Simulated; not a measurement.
# O4Ge2, PBEsol: a self-consistent calculation at fixed positions

Program: an electronic-structure code (development build), plane waves with its own PAW datasets. The cell matches entry 1525831 of the Crystallography Open Database, at 1.006 times its volume per atom.

## Input

Lengths are in Å, energies in eV and positions fractional. Keys for the starting density, mixing and convergence are left out.

```yaml
crystal:
  lattice:
    - [4.392417, 0.0, 0.0]
    - [0.0, 4.392417, 0.0]
    - [0.0, 0.0, 2.869329]
  atoms:
    - { symbol: O, position: [0.3059, 0.3059, 0.0] }
    - { symbol: O, position: [0.1941, 0.8059, 0.5] }
    - { symbol: O, position: [0.6941, 0.6941, 0.0] }
    - { symbol: O, position: [0.8059, 0.1941, 0.5] }
    - { symbol: Ge, position: [0.0, 0.0, 0.0] }
    - { symbol: Ge, position: [0.5, 0.5, 0.5] }
kpoints:
  mp_grid: { grid: [4, 4, 6], shift: [0.5, 0.5, 0.5] }
magnetization:
  spin_polarized: false
scf:
  occupations: { method: fermi_dirac, width: 0.127 }
  lower_state_search: "off"
hamiltonian:
  pseudopotentials: { kind: paw }
  xc: pbesol
basis:
  ecutwfc: 420
```

## Result

- Free energy: -10750.5819 eV per cell, -1791.7637 eV per atom (its zero depends on the PAW datasets)
- Energy extrapolated to zero smearing: -10750.5819 eV per cell
- Valence electrons: 52
- k-points at the start of the run: 9
- Spin: not polarised

Electrons near each atom are the smooth valence density's integral over a sphere (radii in Å: O 0.95, Ge 1.40). The spheres may overlap, only waves up to 11 Å⁻¹ are summed, and the values aren't ionic charges.

| Atom | Electrons |
|---|---|
| O 1 | 5.82 |
| O 2 | 5.82 |
| O 3 | 5.82 |
| O 4 | 5.82 |
| Ge 5 | 14.54 |
| Ge 6 | 14.54 |

Long-wave Fourier components of the smooth valence density, as its integral over the cell times exp(-iG·r), in electrons:

| h k l | d, Å | Re | Im |
|---|---|---|---|
| 1 1 0 | 3.106 | 21.3 | 0.00 |
| 1 -1 0 | 3.106 | 21.3 | 0.00 |
| 0 1 1 | 2.402 | 11.5 | 0.00 |
| 0 1 -1 | 2.402 | 11.5 | 0.00 |
| 1 0 1 | 2.402 | 11.5 | 0.00 |
| 1 0 -1 | 2.402 | 11.5 | 0.00 |
| 0 2 0 | 2.196 | 5.41 | 0.00 |
| 2 0 0 | 2.196 | 5.41 | 0.00 |
| 1 1 1 | 2.108 | -11.5 | 0.00 |
| 1 1 -1 | 2.108 | -11.5 | 0.00 |
| 1 -1 1 | 2.108 | 11.5 | 0.00 |
| 1 -1 -1 | 2.108 | 11.5 | 0.00 |
| 1 2 0 | 1.964 | 7.23 | 0.00 |
| 1 -2 0 | 1.964 | -7.23 | 0.00 |

This state isn't known to be the ground state.
